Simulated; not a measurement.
# Cu2Cl8Li4, PBE: a self-consistent calculation at fixed positions

Program: an electronic-structure code (development build), plane waves with its own PAW datasets. The cell is a known structure type with other elements put in, at an estimated volume. It was generated, and needn't be a real material.

## Input

Lengths are in Å, energies in eV and positions fractional. Keys for the starting density, mixing and convergence are left out.

```yaml
crystal:
  lattice:
    - [3.64252835, 0.0, 0.0]
    - [0.0, 10.44704378, 0.0]
    - [-0.27183514, 0.0, 6.25116737]
  atoms:
    - { symbol: Cu, position: [0.0, 0.0, 0.0], spin: 1.0 }
    - { symbol: Cu, position: [0.0, 0.5, 0.5], spin: -1.0 }
    - { symbol: Cl, position: [0.5671, 0.45, 0.268], spin: 0.0 }
    - { symbol: Cl, position: [0.4329, 0.95, 0.232], spin: 0.0 }
    - { symbol: Cl, position: [0.4329, 0.55, 0.732], spin: 0.0 }
    - { symbol: Cl, position: [0.5671, 0.05, 0.768], spin: 0.0 }
    - { symbol: Li, position: [0.5137, 0.1825, 0.423], spin: 0.0 }
    - { symbol: Li, position: [0.4863, 0.6825, 0.077], spin: 0.0 }
    - { symbol: Li, position: [0.4863, 0.8175, 0.577], spin: 0.0 }
    - { symbol: Li, position: [0.5137, 0.3175, 0.923], spin: 0.0 }
    - { symbol: Cl, position: [0.0073, 0.1881, 0.1283], spin: 0.0 }
    - { symbol: Cl, position: [0.9927, 0.6881, 0.3717], spin: 0.0 }
    - { symbol: Cl, position: [0.9927, 0.8119, 0.8717], spin: 0.0 }
    - { symbol: Cl, position: [0.0073, 0.3119, 0.6283], spin: 0.0 }
kpoints:
  mp_grid: { grid: [5, 2, 3], shift: [0.5, 0.0, 0.5] }
magnetization:
  spin_polarized: true
scf:
  occupations: { method: fermi_dirac, width: 0.0129 }
hamiltonian:
  pseudopotentials: { kind: paw }
  xc: pbe
basis:
  ecutwfc: 420
```

## Result

- Free energy: -22720.0365 eV per cell, -1622.8597 eV per atom (its zero depends on the PAW datasets)
- Energy extrapolated to zero smearing: -22720.0365 eV per cell
- Valence electrons: 106
- k-points at the start of the run: 16
- Spin: collinear
- Total spin moment of the cell: about 0.0 μB

Electrons near each atom are the smooth valence density's integral over a sphere (radii in Å: Cu 1.40, Cl 1.28, Li 1.40). The spheres may overlap, only waves up to 11 Å⁻¹ are summed, and the values aren't ionic charges. The spin moments are the program's own, from other spheres that don't overlap.

| Atom | Electrons | Spin moment, μB |
|---|---|---|
| Cu 1 | 19.25 | 0.48 |
| Cu 2 | 19.25 | -0.48 |
| Cl 3 | 6.34 | -0.08 |
| Cl 4 | 6.34 | 0.08 |
| Cl 5 | 6.34 | -0.08 |
| Cl 6 | 6.34 | 0.08 |
| Li 7 | 2.59 | 0.00 |
| Li 8 | 2.59 | 0.00 |
| Li 9 | 2.59 | 0.00 |
| Li 10 | 2.59 | 0.00 |
| Cl 11 | 6.36 | 0.07 |
| Cl 12 | 6.36 | -0.07 |
| Cl 13 | 6.36 | 0.07 |
| Cl 14 | 6.36 | -0.07 |

Long-wave Fourier components of the smooth valence density, as its integral over the cell times exp(-iG·r), in electrons:

| h k l | d, Å | Re | Im |
|---|---|---|---|
| 0 1 1 | 5.364 | 39.3 | 0.00 |
| 0 1 -1 | 5.364 | 39.3 | 0.00 |
| 0 2 0 | 5.223 | 30.2 | 0.00 |
| 0 2 1 | 4.008 | -1.40 | 0.00 |
| 0 2 -1 | 4.008 | 1.40 | 0.00 |
| 1 0 0 | 3.639 | 24.6 | 0.00 |
| 1 1 0 | 3.437 | 2.05 | 0.00 |
| 1 -1 0 | 3.437 | -2.05 | 0.00 |
| 0 0 2 | 3.126 | 18.4 | 0.00 |
| 1 1 -1 | 3.065 | 40.0 | 0.00 |
| 1 -1 -1 | 3.065 | 40.0 | 0.00 |
| 0 3 1 | 3.042 | 27.0 | 0.00 |
| 0 3 -1 | 3.042 | 27.0 | 0.00 |
| 0 1 2 | 2.994 | -6.60 | 0.00 |

This state isn't known to be the ground state.
